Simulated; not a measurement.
# Ba2Br2Fe2, ωPBEh: a self-consistent calculation at fixed positions

Program: an electronic-structure code (development build), plane waves with its own PAW datasets. The cell is a known structure type with other elements put in, at an estimated volume. It was generated, and needn't be a real material.

## Input

Lengths are in Å, energies in eV and positions fractional. Keys for the starting density, mixing and convergence are left out.

```yaml
crystal:
  lattice:
    - [4.588264, 0.0, 0.0]
    - [0.0, 4.588264, 0.0]
    - [0.0, 0.0, 7.573485]
  atoms:
    - { symbol: Ba, position: [0.25, 0.25, 0.1911], spin: 0.0 }
    - { symbol: Ba, position: [0.75, 0.75, 0.8089], spin: 0.0 }
    - { symbol: Br, position: [0.25, 0.25, 0.6497], spin: 0.0 }
    - { symbol: Br, position: [0.75, 0.75, 0.3503], spin: 0.0 }
    - { symbol: Fe, position: [0.75, 0.25, 0.0], spin: 4.0 }
    - { symbol: Fe, position: [0.25, 0.75, 0.0], spin: 4.0 }
kpoints:
  mp_grid: { grid: [4, 4, 3], shift: [0, 0, 0] }
magnetization:
  spin_polarized: true
scf:
  occupations: { method: fermi_dirac }
hamiltonian:
  pseudopotentials: { kind: paw }
  xc: wpbeh
basis:
  ecutwfc: 420
```

## Result

- Free energy: -26427.4700 eV per cell, -4404.5783 eV per atom (its zero depends on the PAW datasets)
- Energy extrapolated to zero smearing: -26427.4550 eV per cell
- Valence electrons: 66
- k-points at the start of the run: 12
- Spin: collinear
- Total spin moment of the cell: about 6.0 μB

Electrons near each atom are the smooth valence density's integral over a sphere (radii in Å: Ba 1.40, Br 1.40, Fe 1.40). The spheres may overlap, only waves up to 11 Å⁻¹ are summed, and the values aren't ionic charges. The spin moments are the program's own, from other spheres that don't overlap.

| Atom | Electrons | Spin moment, μB |
|---|---|---|
| Ba 1 | 7.56 | 0.02 |
| Ba 2 | 7.56 | 0.02 |
| Br 3 | 6.07 | 0.02 |
| Br 4 | 6.07 | 0.02 |
| Fe 5 | 15.48 | 3.06 |
| Fe 6 | 15.54 | 2.83 |

Long-wave Fourier components of the smooth valence density, as its integral over the cell times exp(-iG·r), in electrons:

| h k l | d, Å | Re | Im |
|---|---|---|---|
| 0 0 1 | 7.574 | 28.8 | 0.00 |
| 0 1 0 | 4.588 | 0.00 | 0.05 |
| 1 0 0 | 4.588 | 0.00 | -0.05 |
| 0 1 1 | 3.924 | -2.60 | 0.05 |
| 0 1 -1 | 3.924 | 2.60 | 0.05 |
| 1 0 1 | 3.924 | -2.60 | -0.05 |
| 1 0 -1 | 3.924 | 2.60 | -0.05 |
| 0 0 2 | 3.787 | 16.1 | 0.00 |
| 1 1 0 | 3.244 | 9.52 | 0.00 |
| 1 -1 0 | 3.244 | -9.52 | 0.00 |
| 1 1 1 | 2.982 | 23.8 | 0.00 |
| 1 1 -1 | 2.982 | 23.8 | 0.00 |
| 1 -1 1 | 2.982 | -23.8 | 0.00 |
| 1 -1 -1 | 2.982 | -23.8 | 0.00 |

This state isn't known to be the ground state.
